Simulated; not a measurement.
# Ca2H2Br2, HSE06: a self-consistent calculation at fixed positions

Program: an electronic-structure code (development build), plane waves with its own PAW datasets. The cell is strained, with displaced atoms. It was generated, and needn't be a real material.

## Input

Lengths are in Å, energies in eV and positions fractional. Keys for the starting density, mixing and convergence are left out.

```yaml
crystal:
  lattice:
    - [3.854072, 0.069777, -0.088133]
    - [0.069777, 3.851197, -0.059702]
    - [-0.18072, -0.122422, 7.952223]
  atoms:
    - { symbol: Ca, position: [0.000187, 0.47063, 0.135439] }
    - { symbol: Ca, position: [0.504021, 0.002929, 0.863594] }
    - { symbol: H, position: [0.989529, 0.019374, 0.99952] }
    - { symbol: H, position: [0.492347, 0.498641, 0.988896] }
    - { symbol: Br, position: [0.013809, 0.491244, 0.671098] }
    - { symbol: Br, position: [0.513395, 0.968889, 0.321784] }
kpoints:
  mp_grid: { grid: [3, 3, 2], shift: [0, 0, 0] }
magnetization:
  spin_polarized: false
scf:
  occupations: { method: cold, width: 0.0113 }
hamiltonian:
  pseudopotentials: { kind: paw }
  xc: hse06
basis:
  ecutwfc: 420
```

## Result

The hybrid ran on the mesh above. Its free energy and density were then corrected to a 5×5×3 mesh, by adding the change that a PBE run showed between the two meshes.

- Free energy: -9245.2321 eV per cell, -1540.8720 eV per atom (its zero depends on the PAW datasets)
- Valence electrons: 36
- k-points at the start of the run: 10
- Spin: not polarised

Electrons near each atom are the smooth valence density's integral over a sphere (radii in Å: Ca 1.40, H 0.66, Br 1.40). The spheres may overlap, only waves up to 11 Å⁻¹ are summed, and the values aren't ionic charges.

| Atom | Electrons |
|---|---|
| Ca 1 | 8.44 |
| Ca 2 | 8.45 |
| H 3 | 0.72 |
| H 4 | 0.71 |
| Br 5 | 6.11 |
| Br 6 | 6.12 |

Long-wave Fourier components of the smooth valence density, as its integral over the cell times exp(-iG·r), in electrons:

| h k l | d, Å | Re | Im |
|---|---|---|---|
| 0 0 1 | 7.943 | 7.98 | 0.00 |
| 0 0 2 | 3.972 | -4.97 | -0.11 |
| 1 0 0 | 3.849 | 0.00 | 0.16 |
| 0 1 0 | 3.848 | 0.03 | -0.89 |
| 1 0 -1 | 3.526 | -0.58 | 3.00 |
| 0 1 -1 | 3.504 | 0.15 | -3.90 |
| 0 1 1 | 3.424 | 0.27 | 1.62 |
| 1 0 1 | 3.405 | 0.32 | -2.80 |
| 1 0 -2 | 2.828 | 0.74 | 14.8 |
| 0 1 -2 | 2.805 | 1.13 | -14.6 |
| 1 1 0 | 2.771 | -13.6 | -0.92 |
| 0 1 2 | 2.724 | -1.51 | 13.6 |
| 1 0 2 | 2.704 | -0.21 | -13.9 |
| 1 -1 0 | 2.675 | -12.8 | 2.06 |

This state isn't known to be the ground state.
